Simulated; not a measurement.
# Mo2, a composed functional: a self-consistent calculation at fixed positions

Program: an electronic-structure code (development build), plane waves with its own PAW datasets. The cell is a known structure type with other elements put in, at an estimated volume. It was generated, and needn't be a real material.

## Input

Lengths are in Å, energies in eV and positions fractional. Keys for the starting density, mixing and convergence are left out.

```yaml
crystal:
  lattice:
    - [0.0, 2.74577062, 2.74577062]
    - [2.74577062, 0.0, 2.74577062]
    - [2.74577062, 2.74577062, 0.0]
  atoms:
    - { symbol: Mo, position: [0.0, 0.0, 0.0] }
    - { symbol: Mo, position: [0.25, 0.25, 0.25] }
kpoints:
  mp_grid: { grid: [6, 6, 6], shift: [0.0, 0.0, 0.0] }
magnetization:
  spin_polarized: false
scf:
  occupations: { method: fermi_dirac }
  lower_state_search: "off"
hamiltonian:
  pseudopotentials: { kind: paw }
  xc:
    exchange: { pbe: { weight: 1.0, kappa: 0.987, mu: 0.1944 } }
    correlation: { pbe: { weight: 1.0, beta: 0.0571 } }
basis:
  ecutwfc: 420
```

## Result

- Free energy: -9884.5208 eV per cell, -4942.2604 eV per atom (its zero depends on the PAW datasets)
- Energy extrapolated to zero smearing: -9884.4861 eV per cell
- Valence electrons: 28
- k-points at the start of the run: 16
- Spin: not polarised

Electrons near each atom are the smooth valence density's integral over a sphere (radii in Å: Mo 1.40). The spheres may overlap, only waves up to 11 Å⁻¹ are summed, and the values aren't ionic charges.

| Atom | Electrons |
|---|---|
| Mo 1 | 13.25 |
| Mo 2 | 13.25 |

Long-wave Fourier components of the smooth valence density, as its integral over the cell times exp(-iG·r), in electrons:

| h k l | d, Å | Re | Im |
|---|---|---|---|
| 0 0 1 | 3.171 | 8.21 | -8.21 |
| 0 1 0 | 3.171 | 8.21 | -8.21 |
| 1 0 0 | 3.171 | 8.21 | -8.21 |
| 1 1 1 | 3.171 | 8.21 | 8.21 |
| 0 1 -1 | 1.942 | 8.36 | 0.00 |
| 1 0 -1 | 1.942 | 8.36 | 0.00 |
| 1 1 2 | 1.942 | 8.36 | 0.00 |
| 1 -1 0 | 1.942 | 8.36 | 0.00 |
| 1 2 1 | 1.942 | 8.36 | 0.00 |
| 2 1 1 | 1.942 | 8.36 | 0.00 |
| 0 1 2 | 1.656 | 2.84 | 2.84 |
| 0 2 1 | 1.656 | 2.84 | 2.84 |
| 1 0 2 | 1.656 | 2.84 | 2.84 |
| 1 1 -1 | 1.656 | 2.84 | -2.84 |

This state isn't known to be the ground state.
